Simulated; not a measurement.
# HgCs2Cl6, HSE06: a self-consistent calculation at fixed positions

Program: an electronic-structure code (development build), plane waves with its own PAW datasets. The cell is a known structure type with other elements put in, then strained and with its atoms displaced. It was generated, and needn't be a real material.

## Input

Lengths are in Å, energies in eV and positions fractional. Keys for the starting density, mixing and convergence are left out.

```yaml
crystal:
  lattice:
    - [-0.100365, 7.368182, -0.02567]
    - [6.876944, -0.100365, 0.038784]
    - [3.360865, 3.65206, -4.928899]
  atoms:
    - { symbol: Hg, position: [0.985039, 0.993898, 0.030319] }
    - { symbol: Cs, position: [0.213811, 0.756965, 0.566474] }
    - { symbol: Cs, position: [0.783267, 0.27754, 0.500859] }
    - { symbol: Cl, position: [0.213357, 0.25998, 0.535598] }
    - { symbol: Cl, position: [0.781791, 0.769722, 0.457861] }
    - { symbol: Cl, position: [0.238277, 0.23907, 0.0037] }
    - { symbol: Cl, position: [0.254539, 0.761512, 0.986281] }
    - { symbol: Cl, position: [0.737078, 0.783743, 0.994724] }
    - { symbol: Cl, position: [0.764516, 0.228314, 0.983746] }
kpoints:
  mp_grid: { grid: [2, 2, 2], shift: [0, 0, 0] }
magnetization:
  spin_polarized: false
scf:
  occupations: { method: fermi_dirac }
hamiltonian:
  pseudopotentials: { kind: paw }
  xc: hse06
basis:
  ecutwfc: 420
```

## Result

The hybrid ran on the mesh above. Its free energy and density were then corrected to a 3×3×4 mesh, by adding the change that a PBE run showed between the two meshes.

- Free energy: -31655.7666 eV per cell, -3517.3074 eV per atom (its zero depends on the PAW datasets)
- Valence electrons: 80
- k-points at the start of the run: 8
- Spin: not polarised

Electrons near each atom are the smooth valence density's integral over a sphere (radii in Å: Hg 1.40, Cs 1.40, Cl 1.28). The spheres may overlap, only waves up to 11 Å⁻¹ are summed, and the values aren't ionic charges.

| Atom | Electrons |
|---|---|
| Hg 1 | 19.01 |
| Cs 2 | 6.72 |
| Cs 3 | 6.72 |
| Cl 4 | 6.16 |
| Cl 5 | 6.41 |
| Cl 6 | 6.24 |
| Cl 7 | 6.21 |
| Cl 8 | 6.20 |
| Cl 9 | 6.29 |

Long-wave Fourier components of the smooth valence density, as its integral over the cell times exp(-iG·r), in electrons:

| h k l | d, Å | Re | Im |
|---|---|---|---|
| 1 0 1 | 5.923 | 17.3 | -1.58 |
| 1 0 0 | 5.884 | 22.8 | 1.61 |
| 0 1 0 | 5.671 | 19.4 | 0.62 |
| 0 1 1 | 5.612 | 20.2 | -2.04 |
| 1 -1 0 | 5.098 | 15.5 | 3.36 |
| 1 1 1 | 4.957 | 16.2 | 2.55 |
| 0 0 1 | 4.935 | 16.3 | 0.13 |
| 2 0 1 | 3.683 | 13.1 | -2.38 |
| 1 -1 1 | 3.569 | 13.1 | -2.49 |
| 1 -1 -1 | 3.523 | 12.8 | 7.89 |
| 1 1 0 | 3.503 | 13.1 | 1.44 |
| 1 1 2 | 3.491 | 11.8 | -5.77 |
| 0 2 1 | 3.437 | 12.4 | -6.21 |
| 2 -1 1 | 3.128 | 10.3 | -0.99 |

This state isn't known to be the ground state.
